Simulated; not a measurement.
# Co2Nb2O8, PBE: a self-consistent calculation at fixed positions

Program: an electronic-structure code (development build), plane waves with its own PAW datasets. The cell is disordered. It was generated, and needn't be a real material.

## Input

Lengths are in Å, energies in eV and positions fractional. Keys for the starting density, mixing and convergence are left out.

```yaml
crystal:
  lattice:
    - [4.748858, 0.623453, 0.387095]
    - [0.757298, 5.722327, -0.832065]
    - [1.232899, 0.373689, 5.604899]
  atoms:
    - { symbol: Co, position: [0.529629, 0.536394, 0.615981] }
    - { symbol: Co, position: [0.997075, 0.30065, 0.74763] }
    - { symbol: Nb, position: [0.907853, 0.828664, 0.706834] }
    - { symbol: Nb, position: [0.99744, 0.591131, 0.172773] }
    - { symbol: O, position: [0.550312, 0.346324, 0.050989] }
    - { symbol: O, position: [0.427556, 0.071011, 0.107403] }
    - { symbol: O, position: [0.310805, 0.932104, 0.868756] }
    - { symbol: O, position: [0.319899, 0.350665, 0.392128] }
    - { symbol: O, position: [0.520352, 0.660942, 0.998231] }
    - { symbol: O, position: [0.552085, 0.146687, 0.540282] }
    - { symbol: O, position: [0.393123, 0.909377, 0.448882] }
    - { symbol: O, position: [0.027387, 0.05694, 0.286581] }
kpoints:
  mp_grid: { grid: [4, 3, 4], shift: [0.0, 0.5, 0.5] }
magnetization:
  spin_polarized: false
scf:
  occupations: { method: fermi_dirac }
  lower_state_search: "off"
hamiltonian:
  pseudopotentials: { kind: paw }
  xc: pbe
basis:
  ecutwfc: 420
```

## Result

- Free energy: -23865.2985 eV per cell, -1988.7749 eV per atom (its zero depends on the PAW datasets)
- Energy extrapolated to zero smearing: -23865.0528 eV per cell
- Valence electrons: 108
- k-points at the start of the run: 24
- Spin: not polarised

Electrons near each atom are the smooth valence density's integral over a sphere (radii in Å: Co 1.39, Nb 1.40, O 0.95). The spheres may overlap, only waves up to 11 Å⁻¹ are summed, and the values aren't ionic charges.

| Atom | Electrons |
|---|---|
| Co 1 | 16.23 |
| Co 2 | 16.12 |
| Nb 3 | 10.79 |
| Nb 4 | 10.70 |
| O 5 | 5.35 |
| O 6 | 5.26 |
| O 7 | 5.34 |
| O 8 | 5.36 |
| O 9 | 5.40 |
| O 10 | 5.31 |
| O 11 | 5.30 |
| O 12 | 5.25 |

Long-wave Fourier components of the smooth valence density, as its integral over the cell times exp(-iG·r), in electrons:

| h k l | d, Å | Re | Im |
|---|---|---|---|
| 0 1 0 | 5.607 | -9.83 | -4.05 |
| 0 0 1 | 5.442 | -7.05 | 16.1 |
| 1 0 0 | 4.414 | -5.41 | -3.73 |
| 0 1 -1 | 4.187 | -0.05 | 8.04 |
| 1 0 1 | 4.138 | -2.15 | 2.85 |
| 1 1 0 | 4.041 | 0.78 | -10.8 |
| 0 1 1 | 3.674 | 3.19 | -2.79 |
| 1 1 1 | 3.607 | 8.53 | 5.38 |
| 1 -1 1 | 3.107 | -22.5 | 2.74 |
| 1 -1 0 | 3.086 | 7.43 | -3.03 |
| 1 0 -1 | 2.991 | 13.2 | -4.06 |
| 1 1 -1 | 2.973 | -19.5 | -10.7 |
| 0 2 0 | 2.804 | 4.82 | 2.29 |
| 1 0 2 | 2.742 | -25.4 | 5.81 |

This state isn't known to be the ground state.
